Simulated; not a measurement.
# Eu2Bi4Mg4, PBE: a self-consistent calculation at fixed positions

Program: an electronic-structure code (development build), plane waves with its own PAW datasets. The cell is strained, with displaced atoms. It was generated, and needn't be a real material.

## Input

Lengths are in Å, energies in eV and positions fractional. Keys for the starting density, mixing and convergence are left out.

```yaml
crystal:
  lattice:
    - [7.30046, 3.799148, 0.036579]
    - [-2.595234, 4.079302, 0.096886]
    - [4.898325, 0.015065, 8.144153]
  atoms:
    - { symbol: Eu, position: [0.045838, 0.02322, 0.987426] }
    - { symbol: Eu, position: [0.517386, 0.511536, 0.008222] }
    - { symbol: Bi, position: [0.184118, 0.128181, 0.300306] }
    - { symbol: Bi, position: [0.757196, 0.66857, 0.243459] }
    - { symbol: Bi, position: [0.304888, 0.314164, 0.745289] }
    - { symbol: Bi, position: [0.754604, 0.887114, 0.770645] }
    - { symbol: Mg, position: [0.030612, 0.345844, 0.633215] }
    - { symbol: Mg, position: [0.551815, 0.869383, 0.669653] }
    - { symbol: Mg, position: [0.508021, 0.13853, 0.350707] }
    - { symbol: Mg, position: [0.987655, 0.633216, 0.35083] }
kpoints:
  mp_grid: { grid: [3, 4, 3], shift: [0.0, 0.5, 0.0] }
magnetization:
  spin_polarized: false
scf:
  occupations: { method: fermi_dirac }
  lower_state_search: "off"
hamiltonian:
  pseudopotentials: { kind: paw }
  xc: pbe
basis:
  ecutwfc: 420
```

## Result

- Free energy: -74803.1579 eV per cell, -7480.3158 eV per atom (its zero depends on the PAW datasets)
- Energy extrapolated to zero smearing: -74802.2095 eV per cell
- Valence electrons: 134
- k-points at the start of the run: 18
- Spin: not polarised

Electrons near each atom are the smooth valence density's integral over a sphere (radii in Å: Eu 1.40, Bi 1.40, Mg 1.40). The spheres may overlap, only waves up to 11 Å⁻¹ are summed, and the values aren't ionic charges.

| Atom | Electrons |
|---|---|
| Eu 1 | 14.74 |
| Eu 2 | 14.70 |
| Bi 3 | 13.04 |
| Bi 4 | 13.04 |
| Bi 5 | 13.04 |
| Bi 6 | 13.14 |
| Mg 7 | 8.82 |
| Mg 8 | 9.20 |
| Mg 9 | 8.79 |
| Mg 10 | 8.99 |

Long-wave Fourier components of the smooth valence density, as its integral over the cell times exp(-iG·r), in electrons:

| h k l | d, Å | Re | Im |
|---|---|---|---|
| 0 0 1 | 8.169 | 6.59 | 1.06 |
| 1 0 1 | 7.361 | -2.67 | -5.96 |
| 1 0 0 | 7.295 | 1.60 | 1.64 |
| 0 1 0 | 4.669 | 7.12 | -3.23 |
| 0 1 -1 | 4.568 | -5.96 | -0.51 |
| 1 0 2 | 4.560 | 6.03 | -2.26 |
| 1 0 -1 | 4.513 | -4.26 | 9.76 |
| 1 -1 1 | 4.318 | -7.26 | 1.13 |
| 2 0 1 | 4.099 | -1.25 | -5.62 |
| 0 0 2 | 4.085 | -25.4 | 8.62 |
| 1 1 0 | 4.002 | -27.8 | -3.87 |
| 1 -1 0 | 3.866 | 41.5 | -0.43 |
| 1 -1 2 | 3.771 | 19.7 | 0.10 |
| 0 1 1 | 3.681 | 3.43 | 9.22 |

This state isn't known to be the ground state.
